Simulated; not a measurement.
# B4Fe4O12, PBE +U: a self-consistent calculation at fixed positions

Program: an electronic-structure code (development build), plane waves with its own PAW datasets. The cell matches entry 1511131 of the Crystallography Open Database, at 1.000 times its volume per atom.

## Input

Lengths are in Å, energies in eV and positions fractional. Keys for the starting density, mixing and convergence are left out.

```yaml
crystal:
  lattice:
    - [0.0, 2.67033734, 9.66025393]
    - [4.62516401, 0.0, 0.0]
    - [0.0, -2.67033734, 4.83012697]
  atoms:
    - { symbol: B, position: [0.25, 0.0, 0.25] }
    - { symbol: B, position: [0.75, 0.5, 0.25] }
    - { symbol: B, position: [0.25, 0.5, 0.75] }
    - { symbol: B, position: [0.75, 0.0, 0.75] }
    - { symbol: Fe, position: [0.0, 0.0, 0.0] }
    - { symbol: Fe, position: [0.5, 0.5, 0.0] }
    - { symbol: Fe, position: [0.0, 0.5, 0.5] }
    - { symbol: Fe, position: [0.5, 0.0, 0.5] }
    - { symbol: O, position: [0.25, 0.2981, 0.25] }
    - { symbol: O, position: [0.75, 0.7981, 0.25] }
    - { symbol: O, position: [0.39905, 0.85095, 0.9519] }
    - { symbol: O, position: [0.89905, 0.35095, 0.9519] }
    - { symbol: O, position: [0.10095, 0.85095, 0.5481] }
    - { symbol: O, position: [0.60095, 0.35095, 0.5481] }
    - { symbol: O, position: [0.25, 0.2019, 0.75] }
    - { symbol: O, position: [0.75, 0.7019, 0.75] }
    - { symbol: O, position: [0.10095, 0.64905, 0.0481] }
    - { symbol: O, position: [0.60095, 0.14905, 0.0481] }
    - { symbol: O, position: [0.39905, 0.64905, 0.4519] }
    - { symbol: O, position: [0.89905, 0.14905, 0.4519] }
kpoints:
  mp_grid: { grid: [3, 4, 5], shift: [0.5, 0.0, 0.0] }
magnetization:
  spin_polarized: true
scf:
  occupations: { method: cold, width: 0.1763 }
hamiltonian:
  pseudopotentials: { kind: paw }
  xc: pbe
  hubbard:
    projectors: all-electron-ortho-atomic
    sites: [{ species: Fe, l: d, u: 7.55, j: 0.82 }]
basis:
  ecutwfc: 420
```

## Result

- Free energy: -25351.5417 eV per cell, -1267.5771 eV per atom (its zero depends on the PAW datasets)
- Energy extrapolated to zero smearing: -25351.5417 eV per cell
- Valence electrons: 148
- k-points at the start of the run: 31 (the crystal's symmetry wasn't imposed)
- Spin: collinear
- Total spin moment of the cell: about 0.0 μB

Electrons near each atom are the smooth valence density's integral over a sphere (radii in Å: B 1.15, Fe 1.40, O 0.95). The spheres may overlap, only waves up to 11 Å⁻¹ are summed, and the values aren't ionic charges. The spin moments are the program's own, from other spheres that don't overlap.

| Atom | Electrons | Spin moment, μB |
|---|---|---|
| B 1 | 5.30 | 0.00 |
| B 2 | 5.30 | 0.00 |
| B 3 | 5.30 | 0.00 |
| B 4 | 5.30 | 0.00 |
| Fe 5 | 15.56 | -4.04 |
| Fe 6 | 15.56 | -4.04 |
| Fe 7 | 15.56 | 4.04 |
| Fe 8 | 15.56 | 4.04 |
| O 9 | 5.92 | 0.00 |
| O 10 | 5.92 | 0.00 |
| O 11 | 5.92 | 0.00 |
| O 12 | 5.92 | 0.00 |
| O 13 | 5.92 | 0.00 |
| O 14 | 5.92 | 0.00 |
| O 15 | 5.92 | 0.00 |
| O 16 | 5.92 | 0.00 |
| O 17 | 5.92 | 0.00 |
| O 18 | 5.92 | 0.00 |
| O 19 | 5.92 | 0.00 |
| O 20 | 5.92 | 0.00 |

Long-wave Fourier components of the smooth valence density, as its integral over the cell times exp(-iG·r), in electrons:

| h k l | d, Å | Re | Im |
|---|---|---|---|
| 1 1 1 | 3.506 | 34.1 | 0.00 |
| 1 -1 1 | 3.506 | 34.1 | 0.00 |
| 2 0 0 | 3.506 | 34.1 | 0.00 |
| 3 1 1 | 2.687 | 52.1 | 0.00 |
| 3 -1 1 | 2.687 | 52.1 | 0.00 |
| 2 0 2 | 2.687 | 52.1 | 0.00 |
| 4 0 2 | 2.415 | -10.4 | 0.00 |
| 0 2 0 | 2.313 | 19.6 | 0.00 |
| 1 1 -1 | 2.313 | 19.6 | 0.00 |
| 1 -1 -1 | 2.313 | 19.6 | 0.00 |
| 2 2 1 | 2.086 | -32.2 | 0.00 |
| 2 -2 1 | 2.086 | 32.2 | 0.00 |
| 1 1 2 | 2.086 | 32.2 | 0.00 |
| 1 -1 2 | 2.086 | -32.2 | 0.00 |

This state isn't known to be the ground state.
